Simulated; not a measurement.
# Ca8Pb4, PBE: a self-consistent calculation at fixed positions

Program: an electronic-structure code (development build), plane waves with its own PAW datasets. The cell is a slab in vacuum. It was generated, and needn't be a real material.

## Input

Lengths are in Å, energies in eV and positions fractional. Keys for the starting density, mixing and convergence are left out.

```yaml
crystal:
  lattice:
    - [5.634063, 0.0, 0.0]
    - [0.105046, -7.582515, 0.0]
    - [0.0, 0.0, 26.23329614]
  atoms:
    - { symbol: Ca, position: [0.247943, 0.042532, 0.38104634] }
    - { symbol: Ca, position: [0.750376, 0.47343, 0.57922227] }
    - { symbol: Ca, position: [0.248567, 0.526894, 0.41848581] }
    - { symbol: Ca, position: [0.740136, 0.971125, 0.62190649] }
    - { symbol: Pb, position: [0.243598, 0.230554, 0.65560558] }
    - { symbol: Pb, position: [0.745672, 0.284309, 0.45615096] }
    - { symbol: Pb, position: [0.245181, 0.72817, 0.54383422] }
    - { symbol: Pb, position: [0.762175, 0.783744, 0.34497852] }
    - { symbol: Ca, position: [0.248879, 0.192093, 0.52625] }
    - { symbol: Ca, position: [0.747855, 0.324344, 0.32401571] }
    - { symbol: Ca, position: [0.239785, 0.682396, 0.67598429] }
    - { symbol: Ca, position: [0.755576, 0.838846, 0.47328043] }
kpoints:
  mp_grid: { grid: [3, 3, 1], shift: [0.5, 0.5, 0.0] }
magnetization:
  spin_polarized: false
scf:
  occupations: { method: fermi_dirac }
  lower_state_search: "off"
hamiltonian:
  pseudopotentials: { kind: paw }
  xc: pbe
efield:
  axis: 3
  dipole_correction: true
  amplitude: -0.17
basis:
  ecutwfc: 420
```

## Result

- Free energy: -62162.3309 eV per cell, -5180.1942 eV per atom (its zero depends on the PAW datasets)
- Energy extrapolated to zero smearing: -62162.1470 eV per cell
- Valence electrons: 136
- k-points at the start of the run: 5
- Spin: not polarised

Electrons near each atom are the smooth valence density's integral over a sphere (radii in Å: Ca 1.40, Pb 1.40). The spheres may overlap, only waves up to 11 Å⁻¹ are summed, and the values aren't ionic charges.

| Atom | Electrons |
|---|---|
| Ca 1 | 8.30 |
| Ca 2 | 8.31 |
| Ca 3 | 8.31 |
| Ca 4 | 8.29 |
| Pb 5 | 11.98 |
| Pb 6 | 12.05 |
| Pb 7 | 12.03 |
| Pb 8 | 11.98 |
| Ca 9 | 8.34 |
| Ca 10 | 8.28 |
| Ca 11 | 8.28 |
| Ca 12 | 8.34 |

Long-wave Fourier components of the smooth valence density, as its integral over the cell times exp(-iG·r), in electrons:

| h k l | d, Å | Re | Im |
|---|---|---|---|
| 0 0 1 | 26.233 | -102 | 0.09 |
| 0 0 2 | 13.117 | 31.0 | 0.21 |
| 0 0 3 | 8.744 | 20.3 | -0.62 |
| 0 1 0 | 7.582 | -0.14 | -1.33 |
| 0 1 1 | 7.284 | 1.78 | 0.83 |
| 0 1 -1 | 7.284 | -1.06 | 1.43 |
| 0 1 2 | 6.565 | -2.89 | -0.19 |
| 0 1 -2 | 6.565 | -0.58 | -1.10 |
| 0 0 4 | 6.558 | -22.5 | 0.64 |
| 0 1 3 | 5.729 | 1.45 | -0.30 |
| 0 1 -3 | 5.729 | 7.33 | 0.64 |
| 1 0 0 | 5.633 | 1.84 | -0.06 |
| 1 0 1 | 5.508 | 22.1 | -0.06 |
| 1 0 -1 | 5.508 | -24.3 | 0.14 |

This state isn't known to be the ground state.
